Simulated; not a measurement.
# Sb2Zn2Cu2Ag2As4Ce2, r2SCAN: a self-consistent calculation at fixed positions

Program: an electronic-structure code (development build), plane waves with its own PAW datasets. The cell is a stack of two films. It was generated, and needn't be a real material.

## Input

Lengths are in Å, energies in eV and positions fractional. Keys for the starting density, mixing and convergence are left out.

```yaml
crystal:
  lattice:
    - [4.277631, 0.034879, 0.053756]
    - [-0.034879, -4.292188, -0.038704]
    - [0.219189, 0.157815, 17.124855]
  atoms:
    - { symbol: Sb, position: [0.613934, 0.505605, 0.043665] }
    - { symbol: Sb, position: [0.071069, 0.938902, 0.244508] }
    - { symbol: Zn, position: [0.102586, 0.972637, 0.048416] }
    - { symbol: Zn, position: [0.618508, 0.530898, 0.221243] }
    - { symbol: Cu, position: [0.675312, 0.990007, 0.126837] }
    - { symbol: Cu, position: [0.154305, 0.464915, 0.31817] }
    - { symbol: Ag, position: [0.920088, 0.645743, 0.623417] }
    - { symbol: Ag, position: [0.401227, 0.169862, 0.620448] }
    - { symbol: As, position: [0.35756, 0.667707, 0.721467] }
    - { symbol: As, position: [0.94044, 0.206207, 0.530797] }
    - { symbol: Ce, position: [0.40487, 0.660953, 0.461737] }
    - { symbol: Ce, position: [0.944574, 0.171921, 0.75957] }
    - { symbol: As, position: [0.798427, 0.689055, 0.916185] }
    - { symbol: As, position: [0.358432, 0.172717, 0.900582] }
kpoints:
  mp_grid: { grid: [4, 4, 1], shift: [0.0, 0.5, 0.0] }
magnetization:
  spin_polarized: false
scf:
  occupations: { method: cold, width: 0.2595 }
  lower_state_search: standard
hamiltonian:
  pseudopotentials: { kind: paw }
  xc: r2scan
basis:
  ecutwfc: 500
```

## Result

- Free energy: -80758.5348 eV per cell, -5768.4668 eV per atom (its zero depends on the PAW datasets)
- Energy extrapolated to zero smearing: -80758.4659 eV per cell
- Valence electrons: 214
- k-points at the start of the run: 8
- Spin: not polarised

Electrons near each atom are the smooth valence density's integral over a sphere (radii in Å: Sb 1.40, Zn 1.40, Cu 1.40, Ag 1.40, As 1.40, Ce 1.40). The spheres may overlap, only waves up to 11 Å⁻¹ are summed, and the values aren't ionic charges.

| Atom | Electrons |
|---|---|
| Sb 1 | 13.24 |
| Sb 2 | 13.18 |
| Zn 3 | 11.20 |
| Zn 4 | 11.19 |
| Cu 5 | 18.74 |
| Cu 6 | 18.60 |
| Ag 7 | 18.26 |
| Ag 8 | 18.23 |
| As 9 | 14.24 |
| As 10 | 14.25 |
| Ce 11 | 9.22 |
| Ce 12 | 9.31 |
| As 13 | 13.98 |
| As 14 | 13.86 |

Long-wave Fourier components of the smooth valence density, as its integral over the cell times exp(-iG·r), in electrons:

| h k l | d, Å | Re | Im |
|---|---|---|---|
| 0 0 1 | 17.119 | 3.52 | 3.79 |
| 0 0 2 | 8.559 | -4.21 | -37.5 |
| 0 0 3 | 5.706 | 18.0 | 29.3 |
| 0 1 0 | 4.291 | -4.37 | 3.38 |
| 0 0 4 | 4.280 | -9.32 | -8.01 |
| 1 0 0 | 4.276 | 5.84 | -1.85 |
| 0 1 -1 | 4.180 | 14.0 | 9.55 |
| 1 0 1 | 4.173 | -12.0 | 17.8 |
| 0 1 1 | 4.145 | 23.7 | 10.9 |
| 1 0 -1 | 4.124 | -23.7 | 28.3 |
| 1 0 2 | 3.864 | 19.8 | 25.2 |
| 0 1 -2 | 3.864 | 7.03 | 12.6 |
| 0 1 2 | 3.809 | 12.1 | -31.8 |
| 1 0 -2 | 3.788 | -27.8 | 9.82 |

This state isn't known to be the ground state.
